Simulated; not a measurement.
# Se2CrK, BLYP with spin-orbit coupling: a self-consistent calculation at fixed positions

Program: an electronic-structure code (development build), plane waves with its own PAW datasets. The cell matches entry 4004049 of the Crystallography Open Database, at 1.046 times its volume per atom.

## Input

Lengths are in Å, energies in eV and positions fractional. Keys for the starting density, mixing and convergence are left out.

```yaml
crystal:
  lattice:
    - [0.0, 3.858749, 0.0]
    - [3.342094, -1.929375, 0.0]
    - [-1.112431, 1.929375, -7.504117]
  atoms:
    - { symbol: Se, position: [0.77273, 0.72715, 0.18169] }
    - { symbol: Se, position: [0.22727, 0.27285, 0.81831] }
    - { symbol: Cr, position: [0.5, 0.0, 0.0] }
    - { symbol: K, position: [0.0, 0.5, 0.5] }
kpoints:
  mp_grid: { grid: [5, 5, 3], shift: [0.5, 0.5, 0.5] }
magnetization:
  noncollinear: true
  spin_orbit: true
scf:
  occupations: { method: fermi_dirac }
hamiltonian:
  pseudopotentials: { kind: paw_fr }
  xc: blyp
basis:
  ecutwfc: 420
```

## Result

- Free energy: -15891.0923 eV per cell, -3972.7731 eV per atom (its zero depends on the PAW datasets)
- Energy extrapolated to zero smearing: -15890.9651 eV per cell
- Valence electrons: 55
- k-points at the start of the run: 38
- Spin: spinor wavefunctions, with every site's spin moment under 0.01 μB

Electrons near each atom are the smooth valence density's integral over a sphere (radii in Å: Se 1.40, Cr 1.40, K 1.40). The spheres may overlap, only waves up to 11 Å⁻¹ are summed, and the values aren't ionic charges.

| Atom | Electrons |
|---|---|
| Se 1 | 15.10 |
| Se 2 | 15.10 |
| Cr 3 | 13.13 |
| K 4 | 7.86 |

Long-wave Fourier components of the smooth valence density, as the integral over the cell of the density times exp(-iG·r), in electrons:

| h k l | d, Å | Re | Im |
|---|---|---|---|
| 0 0 1 | 7.504 | 17.5 | 0.00 |
| 0 0 2 | 3.752 | 0.21 | 0.00 |
| 0 1 0 | 3.306 | 1.15 | 0.00 |
| 1 0 0 | 3.306 | -1.16 | 0.00 |
| 1 -1 1 | 3.306 | -1.16 | 0.00 |
| 1 0 1 | 3.204 | 6.77 | 0.00 |
| 1 -1 0 | 3.204 | 6.77 | 0.00 |
| 0 1 -1 | 3.204 | -6.77 | 0.00 |
| 0 1 1 | 2.874 | 31.8 | 0.00 |
| 1 -1 2 | 2.873 | -31.8 | 0.00 |
| 1 0 -1 | 2.873 | -31.8 | 0.00 |
| 1 0 2 | 2.684 | 9.09 | 0.00 |
| 1 -1 -1 | 2.684 | 9.09 | 0.00 |
| 0 1 -2 | 2.683 | -9.07 | 0.00 |

A later search on this cell and these settings reached a lower state, so the state above isn't the ground state.
